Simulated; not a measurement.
# Cu2Yb2B2, a composed functional: a self-consistent calculation at fixed positions

Program: an electronic-structure code (development build), plane waves with its own PAW datasets. The cell is a known structure type with other elements put in, at an estimated volume. It was generated, and needn't be a real material.

## Input

Lengths are in Å, energies in eV and positions fractional. Keys for the starting density, mixing and convergence are left out.

```yaml
crystal:
  lattice:
    - [1.979104, 3.427904, 0.0]
    - [-1.979104, 3.427904, 0.0]
    - [0.0, 0.0, 6.612355]
  atoms:
    - { symbol: Cu, position: [0.3333, 0.3334, 0.7119] }
    - { symbol: Cu, position: [0.6666, 0.6667, 0.2119] }
    - { symbol: Yb, position: [0.0, 0.0, 0.0] }
    - { symbol: Yb, position: [0.0, 0.0, 0.5] }
    - { symbol: B, position: [0.3333, 0.3334, 0.2752] }
    - { symbol: B, position: [0.6666, 0.6667, 0.7752] }
kpoints:
  mp_grid: { grid: [5, 5, 3], shift: [0.0, 0.0, 0.0] }
magnetization:
  spin_polarized: false
scf:
  occupations: { method: fermi_dirac }
  lower_state_search: "off"
hamiltonian:
  pseudopotentials: { kind: paw }
  xc:
    exchange: { pbe: { weight: 1.0, kappa: 1.118, mu: 0.2305 } }
    correlation: { pbe: { weight: 1.0, beta: 0.0527 } }
basis:
  ecutwfc: 420
```

## Result

- Free energy: -41238.3560 eV per cell, -6873.0593 eV per atom (its zero depends on the PAW datasets)
- Energy extrapolated to zero smearing: -41238.2212 eV per cell
- Valence electrons: 92
- k-points at the start of the run: 24
- Spin: not polarised

Electrons near each atom are the smooth valence density's integral over a sphere (radii in Å: Cu 1.40, Yb 1.40, B 1.15). The spheres may overlap, only waves up to 11 Å⁻¹ are summed, and the values aren't ionic charges.

| Atom | Electrons |
|---|---|
| Cu 1 | 18.73 |
| Cu 2 | 18.73 |
| Yb 3 | 22.19 |
| Yb 4 | 22.19 |
| B 5 | 2.53 |
| B 6 | 2.53 |

Long-wave Fourier components of the smooth valence density, as its integral over the cell times exp(-iG·r), in electrons:

| h k l | d, Å | Re | Im |
|---|---|---|---|
| 0 1 0 | 3.428 | 18.3 | 0.01 |
| 1 0 0 | 3.428 | 18.3 | -0.01 |
| 1 1 0 | 3.428 | 18.3 | 0.00 |
| 0 0 2 | 3.306 | 4.70 | -13.0 |
| 0 1 1 | 3.043 | 22.2 | 6.42 |
| 0 1 -1 | 3.043 | -22.2 | 6.44 |
| 1 0 1 | 3.043 | 22.2 | 6.44 |
| 1 0 -1 | 3.043 | -22.2 | 6.42 |
| 1 1 1 | 3.043 | -22.2 | -6.43 |
| 1 1 -1 | 3.043 | 22.2 | -6.43 |
| 0 1 2 | 2.380 | 40.1 | 5.64 |
| 0 1 -2 | 2.380 | 40.1 | -5.65 |
| 1 0 2 | 2.380 | 40.1 | 5.65 |
| 1 0 -2 | 2.380 | 40.1 | -5.64 |

This state isn't known to be the ground state.
